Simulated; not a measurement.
# Mn2Be2S6, PBE +U: a self-consistent calculation at fixed positions

Program: an electronic-structure code (development build), plane waves with its own PAW datasets. The cell is a known structure type with other elements put in, then strained and with its atoms displaced. It was generated, and needn't be a real material.

## Input

Lengths are in Å, energies in eV and positions fractional. Keys for the starting density, mixing and convergence are left out.

```yaml
crystal:
  lattice:
    - [2.917222, -5.086057, -0.008429]
    - [-2.940434, 1.692107, 6.196583]
    - [-2.981624, -5.12324, -0.006757]
  atoms:
    - { symbol: Mn, position: [0.638939, 0.975614, 0.705137], spin: 4.5 }
    - { symbol: Mn, position: [0.314416, 0.983689, 0.340955], spin: 4.5 }
    - { symbol: Be, position: [0.087456, 0.172511, 0.957145] }
    - { symbol: Be, position: [0.880034, 0.83064, 0.059431] }
    - { symbol: S, position: [0.851976, 0.227639, 0.218074] }
    - { symbol: S, position: [0.461538, 0.268394, 0.907585] }
    - { symbol: S, position: [0.180113, 0.257489, 0.573858] }
    - { symbol: S, position: [0.104116, 0.741661, 0.769304] }
    - { symbol: S, position: [0.475811, 0.707977, 0.09788] }
    - { symbol: S, position: [0.801187, 0.726595, 0.399872] }
kpoints:
  mp_grid: { grid: [4, 3, 4], shift: [0.5, 0.0, 0.0] }
magnetization:
  spin_polarized: true
scf:
  occupations: { method: methfessel_paxton, width: 0.0192 }
hamiltonian:
  pseudopotentials: { kind: paw }
  xc: pbe
  hubbard:
    sites: [{ species: Mn, l: d, u_eff: 3.25 }]
    projectors: all-electron-ortho-atomic
basis:
  ecutwfc: 420
```

## Result

- Free energy: -13394.0666 eV per cell, -1339.4067 eV per atom (its zero depends on the PAW datasets)
- Energy extrapolated to zero smearing: -13394.0666 eV per cell
- Valence electrons: 70
- k-points at the start of the run: 24
- Spin: collinear
- Total spin moment of the cell: about 6.2 μB

Electrons near each atom are the smooth valence density's integral over a sphere (radii in Å: Mn 1.40, Be 1.31, S 1.32). The spheres may overlap, only waves up to 11 Å⁻¹ are summed, and the values aren't ionic charges. The spin moments are the program's own, from other spheres that don't overlap.

| Atom | Electrons | Spin moment, μB |
|---|---|---|
| Mn 1 | 13.84 | 4.13 |
| Mn 2 | 13.95 | 4.01 |
| Be 3 | 3.43 | 0.01 |
| Be 4 | 2.93 | 0.01 |
| S 5 | 5.44 | -0.11 |
| S 6 | 5.24 | -0.22 |
| S 7 | 5.19 | -0.27 |
| S 8 | 5.33 | -0.17 |
| S 9 | 5.23 | -0.25 |
| S 10 | 5.28 | -0.21 |

Long-wave Fourier components of the smooth valence density, as its integral over the cell times exp(-iG·r), in electrons:

| h k l | d, Å | Re | Im |
|---|---|---|---|
| 0 1 0 | 6.193 | 25.6 | 3.25 |
| 0 0 1 | 4.951 | -6.81 | 0.69 |
| 1 0 1 | 4.918 | -10.2 | 0.29 |
| 1 -1 0 | 4.902 | -6.60 | 0.08 |
| 0 1 1 | 4.492 | -8.93 | -0.23 |
| 1 -1 1 | 4.479 | -9.49 | 2.23 |
| 1 0 0 | 4.453 | -10.1 | -2.33 |
| 0 1 -1 | 3.446 | -8.93 | -2.30 |
| 1 -2 0 | 3.431 | -12.9 | 1.88 |
| 1 1 1 | 3.430 | -11.5 | -2.02 |
| 0 2 0 | 3.097 | 3.59 | 2.93 |
| 0 2 1 | 3.009 | -12.3 | -1.29 |
| 1 -2 1 | 3.008 | -13.4 | 3.31 |
| 1 1 0 | 2.996 | -11.4 | -2.59 |

This state isn't known to be the ground state.
